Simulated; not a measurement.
# As4Nb5Pd4, PBE: a self-consistent calculation at fixed positions

Program: an electronic-structure code (development build), plane waves with its own PAW datasets. The cell is strained, with displaced atoms. It was generated, and needn't be a real material.

## Input

Lengths are in Å, energies in eV and positions fractional. Keys for the starting density, mixing and convergence are left out.

```yaml
crystal:
  lattice:
    - [0.038291, 0.096234, 3.772395]
    - [5.115759, -4.996335, 1.806281]
    - [5.399688, 5.318555, -1.700657]
  atoms:
    - { symbol: As, position: [0.317686, 0.803946, 0.318893] }
    - { symbol: As, position: [0.086018, 0.682135, 0.843213] }
    - { symbol: As, position: [0.756052, 0.156198, 0.677043] }
    - { symbol: As, position: [0.948525, 0.337933, 0.221184] }
    - { symbol: Nb, position: [0.423769, 0.924757, 0.704478] }
    - { symbol: Nb, position: [0.317031, 0.298137, 0.929629] }
    - { symbol: Nb, position: [0.634643, 0.066698, 0.307304] }
    - { symbol: Nb, position: [0.688855, 0.66626, 0.075749] }
    - { symbol: Pd, position: [0.086135, 0.308262, 0.507869] }
    - { symbol: Pd, position: [0.412574, 0.48569, 0.291203] }
    - { symbol: Pd, position: [0.871179, 0.683522, 0.483606] }
    - { symbol: Pd, position: [0.630968, 0.521576, 0.709021] }
    - { symbol: Nb, position: [0.986727, 0.009065, 0.971779] }
kpoints:
  mp_grid: { grid: [5, 3, 3], shift: [0.5, 0.5, 0.0] }
magnetization:
  spin_polarized: false
scf:
  occupations: { method: fermi_dirac }
  lower_state_search: "off"
hamiltonian:
  pseudopotentials: { kind: paw }
  xc: pbe
basis:
  ecutwfc: 420
```

## Result

- Free energy: -70079.9806 eV per cell, -5390.7677 eV per atom (its zero depends on the PAW datasets)
- Energy extrapolated to zero smearing: -70079.8624 eV per cell
- Valence electrons: 197
- k-points at the start of the run: 23
- Spin: not polarised

Electrons near each atom are the smooth valence density's integral over a sphere (radii in Å: As 1.40, Nb 1.40, Pd 1.40). The spheres may overlap, only waves up to 11 Å⁻¹ are summed, and the values aren't ionic charges.

| Atom | Electrons |
|---|---|
| As 1 | 14.80 |
| As 2 | 14.70 |
| As 3 | 14.71 |
| As 4 | 15.13 |
| Nb 5 | 11.50 |
| Nb 6 | 11.27 |
| Nb 7 | 11.28 |
| Nb 8 | 11.47 |
| Pd 9 | 17.77 |
| Pd 10 | 18.07 |
| Pd 11 | 17.69 |
| Pd 12 | 17.62 |
| Nb 13 | 11.56 |

Long-wave Fourier components of the smooth valence density, as its integral over the cell times exp(-iG·r), in electrons:

| h k l | d, Å | Re | Im |
|---|---|---|---|
| 0 0 1 | 7.619 | -18.8 | -1.14 |
| 0 1 0 | 7.169 | -23.3 | 1.67 |
| 0 1 1 | 5.250 | 6.28 | 11.0 |
| 0 1 -1 | 5.193 | 8.54 | -5.10 |
| 0 0 2 | 3.809 | -21.5 | 11.3 |
| 1 0 0 | 3.601 | 5.26 | 7.57 |
| 0 2 0 | 3.585 | -10.6 | -6.73 |
| 1 1 0 | 3.567 | 1.54 | -7.98 |
| 1 0 -1 | 3.527 | 9.82 | -10.4 |
| 1 1 -1 | 3.487 | 15.9 | 6.13 |
| 0 1 2 | 3.379 | -8.26 | 1.12 |
| 0 1 -2 | 3.349 | 20.1 | 0.67 |
| 0 2 1 | 3.257 | 26.8 | 0.33 |
| 0 2 -1 | 3.230 | -11.8 | -5.43 |

This state isn't known to be the ground state.
